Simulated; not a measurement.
# Gd2PtSi4Al6P2Eu2Au2, PBE: a self-consistent calculation at fixed positions

Program: an electronic-structure code (development build), plane waves with its own PAW datasets. The cell is a stack of two films. It was generated, and needn't be a real material.

## Input

Lengths are in Å, energies in eV and positions fractional. Keys for the starting density, mixing and convergence are left out.

```yaml
crystal:
  lattice:
    - [4.130763, -0.02168, 0.007914]
    - [-2.046604, -3.696999, 0.076966]
    - [0.048292, -0.570162, 25.805788]
  atoms:
    - { symbol: Gd, position: [0.970363, 0.654739, 0.417163] }
    - { symbol: Gd, position: [0.620639, 0.974232, 0.031945] }
    - { symbol: Pt, position: [0.293273, 0.298504, 0.223183] }
    - { symbol: Si, position: [0.289868, 0.303531, 0.482403] }
    - { symbol: Si, position: [0.617321, 0.954212, 0.601791] }
    - { symbol: Si, position: [0.624226, 0.959179, 0.351325] }
    - { symbol: Si, position: [0.975461, 0.621953, 0.096379] }
    - { symbol: Al, position: [0.626744, 0.967351, 0.506959] }
    - { symbol: Al, position: [0.309474, 0.310711, 0.576678] }
    - { symbol: Al, position: [0.612287, 0.945766, 0.253048] }
    - { symbol: Al, position: [0.955533, 0.638913, 0.194651] }
    - { symbol: Al, position: [0.32348, 0.293872, 0.315823] }
    - { symbol: Al, position: [0.276775, 0.28704, 0.12957] }
    - { symbol: P, position: [0.727393, 0.27333, 0.859195] }
    - { symbol: P, position: [0.39331, 0.571093, 0.694535] }
    - { symbol: Eu, position: [0.056635, 0.925324, 0.776253] }
    - { symbol: Eu, position: [0.059384, 0.932276, 0.940749] }
    - { symbol: Au, position: [0.719165, 0.253416, 0.690533] }
    - { symbol: Au, position: [0.383191, 0.586699, 0.860806] }
kpoints:
  mp_grid: { grid: [5, 5, 1], shift: [0.0, 0.5, 0.5] }
magnetization:
  spin_polarized: false
scf:
  occupations: { method: fermi_dirac }
  lower_state_search: "off"
hamiltonian:
  pseudopotentials: { kind: paw }
  xc: pbe
basis:
  ecutwfc: 420
```

## Result

- Free energy: -82279.3743 eV per cell, -4330.4934 eV per atom (its zero depends on the PAW datasets)
- Energy extrapolated to zero smearing: -82277.6674 eV per cell
- Valence electrons: 170
- k-points at the start of the run: 13
- Spin: not polarised

Electrons near each atom are the smooth valence density's integral over a sphere (radii in Å: Gd 1.40, Pt 1.40, Si 1.40, Al 1.40, P 1.39, Eu 1.40, Au 1.40). The spheres may overlap, only waves up to 11 Å⁻¹ are summed, and the values aren't ionic charges.

| Atom | Electrons |
|---|---|
| Gd 1 | 15.90 |
| Gd 2 | 15.92 |
| Pt 3 | 17.46 |
| Si 4 | 3.56 |
| Si 5 | 3.45 |
| Si 6 | 3.46 |
| Si 7 | 3.47 |
| Al 8 | 2.22 |
| Al 9 | 2.20 |
| Al 10 | 2.37 |
| Al 11 | 2.37 |
| Al 12 | 2.26 |
| Al 13 | 2.26 |
| P 14 | 4.76 |
| P 15 | 4.69 |
| Eu 16 | 14.69 |
| Eu 17 | 14.79 |
| Au 18 | 18.07 |
| Au 19 | 18.10 |

Long-wave Fourier components of the smooth valence density, as its integral over the cell times exp(-iG·r), in electrons:

| h k l | d, Å | Re | Im |
|---|---|---|---|
| 0 0 1 | 25.787 | 20.2 | 20.6 |
| 0 0 2 | 12.893 | -14.2 | 18.4 |
| 0 0 3 | 8.596 | 1.31 | -6.70 |
| 0 0 4 | 6.447 | 7.79 | 25.0 |
| 0 0 5 | 5.157 | 9.05 | -28.2 |
| 0 0 6 | 4.298 | -10.2 | -30.6 |
| 0 1 0 | 3.705 | 8.97 | 0.60 |
| 0 1 1 | 3.690 | 13.1 | 13.6 |
| 0 0 7 | 3.684 | 2.58 | 9.17 |
| 0 1 -1 | 3.645 | 22.2 | -0.71 |
| 1 0 0 | 3.624 | 3.03 | -4.64 |
| 0 1 2 | 3.603 | -15.8 | 15.9 |
| 1 0 1 | 3.600 | -18.0 | -8.02 |
| 1 -1 0 | 3.592 | 5.52 | -3.31 |

This state isn't known to be the ground state.
